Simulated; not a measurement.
# PdTlO2, r2SCAN with spin-orbit coupling: a self-consistent calculation at fixed positions

Program: an electronic-structure code (development build), plane waves with its own PAW datasets. The cell is a known structure type with other elements put in, at an estimated volume. It was generated, and needn't be a real material.

## Input

Lengths are in Å, energies in eV and positions fractional. Keys for the starting density, mixing and convergence are left out.

```yaml
crystal:
  lattice:
    - [1.634289, 2.830669, 0.0]
    - [-1.634289, 2.830669, 0.0]
    - [0.0, -1.887113, 6.847355]
  atoms:
    - { symbol: Pd, position: [0.0, 0.0, 0.0], spin: 1, spin_axis: [0.5, 0.86603, 0.0] }
    - { symbol: Tl, position: [0.5, 0.5, 0.5] }
    - { symbol: O, position: [0.11215, 0.11215, 0.33645] }
    - { symbol: O, position: [0.88785, 0.88785, 0.66355] }
kpoints:
  mp_grid: { grid: [6, 6, 3], shift: [0.5, 0.5, 0.5] }
magnetization:
  noncollinear: true
  spin_orbit: true
scf:
  occupations: { method: gaussian, width: 0.0256 }
hamiltonian:
  pseudopotentials: { kind: paw_fr }
  xc: r2scan
basis:
  ecutwfc: 500
```

## Result

- Free energy: -19536.8819 eV per cell, -4884.2205 eV per atom (its zero depends on the PAW datasets)
- Energy extrapolated to zero smearing: -19536.8817 eV per cell
- Valence electrons: 43
- k-points at the start of the run: 54
- Spin: spinor wavefunctions
- Total spin moment of the cell: about (0.1, 0.2, 0.0) μB

Electrons near each atom are the smooth valence density's integral over a sphere (radii in Å: Pd 1.40, Tl 1.40, O 0.95). The spheres may overlap, only waves up to 11 Å⁻¹ are summed, and the values aren't ionic charges. The spin moments are the program's own, under a smooth weight round each atom that overlaps its neighbours', so an atom can show some of a neighbour's spin and they needn't add up to the total.

| Atom | Electrons | Spin moment (x, y, z), μB |
|---|---|---|
| Pd 1 | 16.82 | 0.10, 0.17, 0.00 |
| Tl 2 | 11.51 | 0.00, 0.00, 0.00 |
| O 3 | 5.64 | 0.00, 0.01, 0.00 |
| O 4 | 5.64 | 0.00, 0.01, 0.00 |

Long-wave Fourier components of the smooth valence density, as its integral over the cell times exp(-iG·r), in electrons:

| h k l | d, Å | Re | Im |
|---|---|---|---|
| 0 0 1 | 6.847 | -0.73 | 0.00 |
| 0 0 2 | 3.424 | 16.0 | 0.00 |
| 0 1 0 | 2.804 | 11.0 | 0.00 |
| 1 0 0 | 2.804 | 11.0 | 0.00 |
| 1 1 -1 | 2.804 | 11.0 | 0.00 |
| 0 1 -1 | 2.729 | 18.3 | 0.00 |
| 1 0 -1 | 2.729 | 18.3 | 0.00 |
| 1 1 0 | 2.729 | 18.3 | 0.00 |
| 0 1 1 | 2.479 | 8.00 | 0.00 |
| 1 0 1 | 2.479 | 8.00 | 0.00 |
| 1 1 -2 | 2.479 | 8.00 | 0.00 |
| 0 1 -2 | 2.331 | -2.68 | 0.00 |
| 1 0 -2 | 2.331 | -2.68 | 0.00 |
| 1 1 1 | 2.331 | -2.67 | 0.00 |

This state isn't known to be the ground state.
